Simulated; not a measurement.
# O2CoLi, a composed functional: a self-consistent calculation at fixed positions

Program: an electronic-structure code (development build), plane waves with its own PAW datasets. The cell matches entry 1533825 of the Crystallography Open Database, at 1.013 times its volume per atom.

## Input

Lengths are in Å, energies in eV and positions fractional. Keys for the starting density, mixing and convergence are left out.

```yaml
crystal:
  lattice:
    - [1.413061, 2.447487, 0.0]
    - [-1.413061, 2.447487, 0.0]
    - [0.0, -1.631658, 4.702841]
  atoms:
    - { symbol: O, position: [0.2268, 0.2268, 0.6804] }
    - { symbol: O, position: [0.7732, 0.7732, 0.3196] }
    - { symbol: Co, position: [0.0, 0.0, 0.0] }
    - { symbol: Li, position: [0.5, 0.5, 0.5] }
kpoints:
  mp_grid: { grid: [7, 7, 4], shift: [0.5, 0.5, 0.0] }
magnetization:
  spin_polarized: false
scf:
  occupations: { method: cold, width: 0.1555 }
  lower_state_search: "off"
hamiltonian:
  pseudopotentials: { kind: paw }
  xc: { exchange: { rpw86: 0.32, pbe: 0.68 }, correlation: pbe }
basis:
  ecutwfc: 420
```

## Result

- Free energy: -6475.8526 eV per cell, -1618.9631 eV per atom (its zero depends on the PAW datasets)
- Energy extrapolated to zero smearing: -6475.8601 eV per cell
- Valence electrons: 32
- k-points at the start of the run: 60
- Spin: not polarised

Electrons near each atom are the smooth valence density's integral over a sphere (radii in Å: O 0.95, Co 1.39, Li 1.40). The spheres may overlap, only waves up to 11 Å⁻¹ are summed, and the values aren't ionic charges.

| Atom | Electrons |
|---|---|
| O 1 | 5.56 |
| O 2 | 5.56 |
| Co 3 | 16.29 |
| Li 4 | 5.54 |

Long-wave Fourier components of the smooth valence density, as its integral over the cell times exp(-iG·r), in electrons:

| h k l | d, Å | Re | Im |
|---|---|---|---|
| 0 0 1 | 4.703 | 7.79 | 0.00 |
| 0 1 0 | 2.412 | 10.4 | 0.00 |
| 1 0 0 | 2.412 | 10.4 | 0.00 |
| 1 1 -1 | 2.412 | 10.4 | 0.00 |
| 0 0 2 | 2.351 | 7.88 | 0.00 |
| 1 1 0 | 2.312 | 5.55 | 0.00 |
| 0 1 -1 | 2.312 | 5.55 | 0.00 |
| 1 0 -1 | 2.312 | 5.55 | 0.00 |
| 1 1 -2 | 2.011 | 16.1 | 0.00 |
| 0 1 1 | 2.011 | 16.1 | 0.00 |
| 1 0 1 | 2.011 | 16.1 | 0.00 |
| 0 1 -2 | 1.849 | 11.1 | 0.00 |
| 1 0 -2 | 1.849 | 11.1 | 0.00 |
| 1 1 1 | 1.849 | 11.1 | 0.00 |

This state isn't known to be the ground state.
